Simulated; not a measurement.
# Cr2S4Li2, r2SCAN +U: a self-consistent calculation at fixed positions

Program: an electronic-structure code (development build), plane waves with its own PAW datasets. The cell is strained, with displaced atoms. It was generated, and needn't be a real material.

## Input

Lengths are in Å, energies in eV and positions fractional. Keys for the starting density, mixing and convergence are left out.

```yaml
crystal:
  lattice:
    - [5.318474, 2.957522, -0.061326]
    - [-1.791589, 2.990023, -0.018536]
    - [-0.037268, -0.058799, 6.077174]
  atoms:
    - { symbol: Cr, position: [5.1e-05, 0.973423, 0.992358] }
    - { symbol: Cr, position: [0.501165, 0.512318, 0.982351] }
    - { symbol: S, position: [0.145381, 0.483416, 0.237054] }
    - { symbol: S, position: [0.648508, 0.002699, 0.250802] }
    - { symbol: S, position: [0.345008, 0.002432, 0.81063] }
    - { symbol: S, position: [0.850503, 0.507466, 0.7807] }
    - { symbol: Li, position: [0.993621, 0.970899, 0.491704] }
    - { symbol: Li, position: [0.516598, 0.49874, 0.499377] }
kpoints:
  mp_grid: { grid: [3, 5, 3], shift: [0.5, 0.0, 0.0] }
magnetization:
  spin_polarized: true
scf:
  occupations: { method: fermi_dirac }
hamiltonian:
  pseudopotentials: { kind: paw }
  xc: r2scan
  hubbard:
    projectors: all-electron-ortho-atomic
    sites: [{ species: Cr, l: d, u: 3.79, j: 0.79 }]
basis:
  ecutwfc: 500
```

## Result

- Free energy: -10805.3708 eV per cell, -1350.6714 eV per atom (its zero depends on the PAW datasets)
- Energy extrapolated to zero smearing: -10805.3706 eV per cell
- Valence electrons: 58
- k-points at the start of the run: 23
- Spin: collinear
- Total spin moment of the cell: about 6.0 μB

Electrons near each atom are the smooth valence density's integral over a sphere (radii in Å: Cr 1.40, S 1.32, Li 1.40). The spheres may overlap, only waves up to 11 Å⁻¹ are summed, and the values aren't ionic charges. The spin moments are the program's own, from other spheres that don't overlap.

| Atom | Electrons | Spin moment, μB |
|---|---|---|
| Cr 1 | 13.35 | 2.67 |
| Cr 2 | 13.38 | 2.67 |
| S 3 | 5.43 | -0.07 |
| S 4 | 5.42 | -0.05 |
| S 5 | 5.63 | -0.06 |
| S 6 | 5.56 | -0.05 |
| Li 7 | 2.75 | 0.00 |
| Li 8 | 2.73 | 0.00 |

Long-wave Fourier components of the smooth valence density, as the integral over the cell of the density times exp(-iG·r), in electrons:

| h k l | d, Å | Re | Im |
|---|---|---|---|
| 1 0 0 | 6.081 | 0.23 | 0.43 |
| 0 0 1 | 6.076 | 22.8 | 1.27 |
| 1 0 -1 | 4.343 | -0.09 | -0.56 |
| 1 0 1 | 4.255 | -0.16 | -1.77 |
| 0 1 0 | 3.484 | -0.11 | 2.56 |
| 1 -1 0 | 3.066 | 16.2 | -1.51 |
| 2 0 0 | 3.041 | 19.1 | -0.45 |
| 0 0 2 | 3.038 | 12.2 | 5.74 |
| 0 1 -1 | 3.037 | 0.80 | 2.78 |
| 0 1 1 | 3.008 | -0.33 | 1.09 |
| 1 1 0 | 2.981 | 15.4 | 0.78 |
| 2 0 -1 | 2.742 | 21.9 | 0.05 |
| 1 0 -2 | 2.740 | -0.40 | 1.45 |
| 1 -1 -1 | 2.738 | 5.75 | -2.79 |

This state isn't known to be the ground state.
